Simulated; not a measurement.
# CdRb2Se2F6, r2SCAN: a self-consistent calculation at fixed positions

Program: an electronic-structure code (development build), plane waves with its own PAW datasets. The cell is a known structure type with other elements put in, then strained and with its atoms displaced. It was generated, and needn't be a real material.

## Input

Lengths are in Å, energies in eV and positions fractional. Keys for the starting density, mixing and convergence are left out.

```yaml
crystal:
  lattice:
    - [6.169533, -0.03156, 0.146891]
    - [-3.112098, 5.10755, -0.011587]
    - [-2.926401, 1.794475, 6.614133]
  atoms:
    - { symbol: Cd, position: [0.99769, 0.99804, 0.980509] }
    - { symbol: Rb, position: [0.814033, 0.201234, 0.419585] }
    - { symbol: Rb, position: [0.194448, 0.854099, 0.583742] }
    - { symbol: Se, position: [0.61445, 0.34309, 0.901852] }
    - { symbol: Se, position: [0.384111, 0.604011, 0.123486] }
    - { symbol: F, position: [0.697304, 0.235445, 0.758741] }
    - { symbol: F, position: [0.74782, 0.732981, 0.788539] }
    - { symbol: F, position: [0.271789, 0.265528, 0.769583] }
    - { symbol: F, position: [0.235185, 0.721042, 0.219709] }
    - { symbol: F, position: [0.734163, 0.741063, 0.199115] }
    - { symbol: F, position: [0.268145, 0.279343, 0.204448] }
kpoints:
  mp_grid: { grid: [4, 4, 3], shift: [0.0, 0.0, 0.0] }
magnetization:
  spin_polarized: false
scf:
  occupations: { method: gaussian, width: 0.0511 }
  lower_state_search: "off"
hamiltonian:
  pseudopotentials: { kind: paw }
  xc: r2scan
basis:
  ecutwfc: 500
```

## Result

- Free energy: -30631.1583 eV per cell, -2784.6508 eV per atom (its zero depends on the PAW datasets)
- Energy extrapolated to zero smearing: -30631.1523 eV per cell
- Valence electrons: 112
- k-points at the start of the run: 26
- Spin: not polarised

Electrons near each atom are the smooth valence density's integral over a sphere (radii in Å: Cd 1.40, Rb 1.40, Se 1.40, F 0.96). The spheres may overlap, only waves up to 11 Å⁻¹ are summed, and the values aren't ionic charges.

| Atom | Electrons |
|---|---|
| Cd 1 | 18.68 |
| Rb 2 | 7.45 |
| Rb 3 | 7.45 |
| Se 4 | 15.78 |
| Se 5 | 16.69 |
| F 6 | 6.78 |
| F 7 | 6.77 |
| F 8 | 6.77 |
| F 9 | 6.75 |
| F 10 | 6.79 |
| F 11 | 6.94 |

Long-wave Fourier components of the smooth valence density, as its integral over the cell times exp(-iG·r), in electrons:

| h k l | d, Å | Re | Im |
|---|---|---|---|
| 0 0 1 | 6.660 | 35.6 | 1.11 |
| 1 0 0 | 5.144 | -2.41 | -0.13 |
| 1 -1 -1 | 5.085 | 3.51 | -0.84 |
| 0 1 0 | 4.904 | 1.15 | -3.68 |
| 1 -1 0 | 4.739 | 22.0 | -2.28 |
| 0 1 1 | 4.582 | 16.6 | 7.53 |
| 1 0 -1 | 4.544 | 14.5 | 0.43 |
| 1 0 1 | 3.720 | -19.4 | 1.91 |
| 1 -1 -2 | 3.583 | -16.1 | -1.20 |
| 0 1 -1 | 3.522 | -20.0 | -7.49 |
| 0 0 2 | 3.330 | -8.17 | -1.06 |
| 1 -1 1 | 3.236 | 43.6 | -0.16 |
| 0 1 2 | 3.182 | 39.6 | 3.07 |
| 1 0 -2 | 3.098 | 39.4 | -0.78 |

This state isn't known to be the ground state.
